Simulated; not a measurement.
# Pt3Se4Cs2, r2SCAN: a self-consistent calculation at fixed positions

Program: an electronic-structure code (development build), plane waves with its own PAW datasets. The cell is a known structure type with other elements put in, at an estimated volume. It was generated, and needn't be a real material.

## Input

Lengths are in Å, energies in eV and positions fractional. Keys for the starting density, mixing and convergence are left out.

```yaml
crystal:
  lattice:
    - [-5.58641, 0.0, 3.287031]
    - [5.58641, 0.0, 3.287031]
    - [0.0, 6.995872, 3.287031]
  atoms:
    - { symbol: Pt, position: [0.0, 0.0, 0.0] }
    - { symbol: Se, position: [0.719, 0.049, 0.232] }
    - { symbol: Se, position: [0.281, 0.951, 0.768] }
    - { symbol: Se, position: [0.951, 0.281, 0.768] }
    - { symbol: Se, position: [0.049, 0.719, 0.232] }
    - { symbol: Pt, position: [0.0, 0.5, 0.0] }
    - { symbol: Pt, position: [0.5, 0.0, 0.0] }
    - { symbol: Cs, position: [0.658, 0.658, 0.684] }
    - { symbol: Cs, position: [0.342, 0.342, 0.316] }
kpoints:
  mp_grid: { grid: [4, 4, 3], shift: [0.5, 0.5, 0.5] }
magnetization:
  spin_polarized: false
scf:
  occupations: { method: fermi_dirac }
  lower_state_search: "off"
hamiltonian:
  pseudopotentials: { kind: paw }
  xc: r2scan
basis:
  ecutwfc: 500
```

## Result

- Free energy: -70902.1292 eV per cell, -7878.0144 eV per atom (its zero depends on the PAW datasets)
- Energy extrapolated to zero smearing: -70902.1289 eV per cell
- Valence electrons: 136
- k-points at the start of the run: 16
- Spin: not polarised

Electrons near each atom are the smooth valence density's integral over a sphere (radii in Å: Pt 1.40, Se 1.40, Cs 1.40). The spheres may overlap, only waves up to 11 Å⁻¹ are summed, and the values aren't ionic charges.

| Atom | Electrons |
|---|---|
| Pt 1 | 17.16 |
| Se 2 | 15.22 |
| Se 3 | 15.22 |
| Se 4 | 15.22 |
| Se 5 | 15.22 |
| Pt 6 | 17.07 |
| Pt 7 | 17.07 |
| Cs 8 | 6.70 |
| Cs 9 | 6.70 |

Long-wave Fourier components of the smooth valence density, as its integral over the cell times exp(-iG·r), in electrons:

| h k l | d, Å | Re | Im |
|---|---|---|---|
| 0 0 1 | 6.996 | 49.9 | 0.00 |
| 1 -1 0 | 5.586 | -30.2 | 0.00 |
| 0 1 0 | 5.252 | 29.6 | 0.00 |
| 0 1 1 | 5.252 | 29.6 | 0.00 |
| 1 0 0 | 5.252 | 29.6 | 0.00 |
| 1 0 1 | 5.252 | 29.6 | 0.00 |
| 1 -1 1 | 4.365 | -20.8 | 0.00 |
| 1 -1 -1 | 4.365 | -20.8 | 0.00 |
| 0 1 2 | 3.601 | 6.28 | 0.00 |
| 0 1 -1 | 3.601 | 6.28 | 0.00 |
| 1 0 2 | 3.601 | 6.28 | 0.00 |
| 1 0 -1 | 3.601 | 6.28 | 0.00 |
| 0 0 2 | 3.498 | -14.6 | 0.00 |
| 1 1 1 | 3.287 | 41.1 | 0.00 |

This state isn't known to be the ground state.
